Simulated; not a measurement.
# Se2CrCu, r2SCAN: a self-consistent calculation at fixed positions

Program: an electronic-structure code (development build), plane waves with its own PAW datasets. The cell is strained, with displaced atoms. It was generated, and needn't be a real material.

## Input

Lengths are in Å, energies in eV and positions fractional. Keys for the starting density, mixing and convergence are left out.

```yaml
crystal:
  lattice:
    - [3.710406, 0.011195, 0.002015]
    - [-1.845507, 3.208385, -0.014123]
    - [-1.848421, 1.039036, 6.538293]
  atoms:
    - { symbol: Se, position: [0.118802, 0.027845, 0.009822] }
    - { symbol: Se, position: [0.079555, 0.782203, 0.41386] }
    - { symbol: Cr, position: [0.730664, 0.192329, 0.169193] }
    - { symbol: Cu, position: [0.249754, 0.793137, 0.744852] }
kpoints:
  mp_grid: { grid: [6, 6, 3], shift: [0.5, 0.5, 0.5] }
magnetization:
  spin_polarized: false
scf:
  occupations: { method: fermi_dirac, width: 0.0654 }
  lower_state_search: "off"
hamiltonian:
  pseudopotentials: { kind: paw }
  xc: r2scan
basis:
  ecutwfc: 500
```

## Result

- Free energy: -20968.4431 eV per cell, -5242.1108 eV per atom (its zero depends on the PAW datasets)
- Energy extrapolated to zero smearing: -20968.4187 eV per cell
- Valence electrons: 65
- k-points at the start of the run: 54
- Spin: not polarised

Electrons near each atom are the smooth valence density's integral over a sphere (radii in Å: Se 1.40, Cr 1.40, Cu 1.40). The spheres may overlap, only waves up to 11 Å⁻¹ are summed, and the values aren't ionic charges.

| Atom | Electrons |
|---|---|
| Se 1 | 15.54 |
| Se 2 | 15.18 |
| Cr 3 | 13.65 |
| Cu 4 | 18.46 |

Long-wave Fourier components of the smooth valence density, as its integral over the cell times exp(-iG·r), in electrons:

| h k l | d, Å | Re | Im |
|---|---|---|---|
| 0 0 1 | 6.543 | 7.56 | -1.68 |
| 0 0 2 | 3.272 | -3.48 | -0.70 |
| 1 0 0 | 3.178 | 17.0 | -18.3 |
| 0 1 0 | 3.176 | 20.8 | 14.3 |
| 1 -1 -1 | 3.161 | 8.00 | 9.34 |
| 1 0 -1 | 3.064 | -20.5 | 6.50 |
| 1 -1 0 | 3.051 | -17.3 | -18.2 |
| 0 1 1 | 3.047 | -6.00 | -16.8 |
| 0 1 -1 | 2.699 | 25.1 | -14.0 |
| 1 0 1 | 2.689 | 17.7 | -2.04 |
| 1 -1 -2 | 2.677 | 15.4 | -11.7 |
| 1 0 -2 | 2.494 | 2.07 | -6.96 |
| 1 -1 1 | 2.489 | 7.24 | -1.28 |
| 0 1 2 | 2.477 | -8.88 | -8.27 |

This state isn't known to be the ground state.
